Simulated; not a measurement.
# Hg4Na2, PBE: a self-consistent calculation at fixed positions

Program: an electronic-structure code (development build), plane waves with its own PAW datasets. The cell is strained, with displaced atoms. It was generated, and needn't be a real material.

## Input

Lengths are in Å, energies in eV and positions fractional. Keys for the starting density, mixing and convergence are left out.

```yaml
crystal:
  lattice:
    - [2.491076, 4.317009, 0.001203]
    - [-2.503908, 4.32531, 3.204715]
    - [2.512587, -4.328536, 3.215819]
  atoms:
    - { symbol: Hg, position: [0.338089, 0.393342, 0.08926] }
    - { symbol: Hg, position: [0.328979, 0.909604, 0.586569] }
    - { symbol: Hg, position: [0.655819, 0.078254, 0.415479] }
    - { symbol: Hg, position: [0.689434, 0.594767, 0.907861] }
    - { symbol: Na, position: [0.981581, 0.003893, 0.994457] }
    - { symbol: Na, position: [0.983915, 0.514286, 0.483106] }
kpoints:
  mp_grid: { grid: [4, 4, 4], shift: [0.0, 0.0, 0.5] }
magnetization:
  spin_polarized: false
scf:
  occupations: { method: fermi_dirac }
  lower_state_search: "off"
hamiltonian:
  pseudopotentials: { kind: paw }
  xc: pbe
basis:
  ecutwfc: 420
```

## Result

- Free energy: -58227.8186 eV per cell, -9704.6364 eV per atom (its zero depends on the PAW datasets)
- Energy extrapolated to zero smearing: -58227.7826 eV per cell
- Valence electrons: 98
- k-points at the start of the run: 32
- Spin: not polarised

Electrons near each atom are the smooth valence density's integral over a sphere (radii in Å: Hg 1.40, Na 1.40). The spheres may overlap, only waves up to 11 Å⁻¹ are summed, and the values aren't ionic charges.

| Atom | Electrons |
|---|---|
| Hg 1 | 18.61 |
| Hg 2 | 18.62 |
| Hg 3 | 18.62 |
| Hg 4 | 18.61 |
| Na 5 | 8.29 |
| Na 6 | 8.29 |

Long-wave Fourier components of the smooth valence density, as its integral over the cell times exp(-iG·r), in electrons:

| h k l | d, Å | Re | Im |
|---|---|---|---|
| 0 0 1 | 5.167 | -0.53 | -0.12 |
| 0 1 0 | 5.153 | 1.93 | 0.61 |
| 0 1 -1 | 4.335 | -11.7 | -2.92 |
| 1 1 -1 | 4.322 | -21.8 | -0.51 |
| 1 0 0 | 4.320 | -15.5 | 2.08 |
| 1 1 0 | 3.938 | -5.40 | 0.80 |
| 1 0 -1 | 3.936 | 3.24 | 0.34 |
| 0 1 1 | 3.210 | -39.0 | -1.87 |
| 1 1 -2 | 2.917 | -2.18 | 5.14 |
| 1 0 1 | 2.917 | 0.64 | 2.16 |
| 1 2 -1 | 2.913 | 2.99 | -1.85 |
| 1 -1 0 | 2.911 | 0.19 | -3.22 |
| 0 1 -2 | 2.638 | 3.94 | 1.33 |
| 0 2 -1 | 2.633 | -4.95 | 0.91 |

This state isn't known to be the ground state.
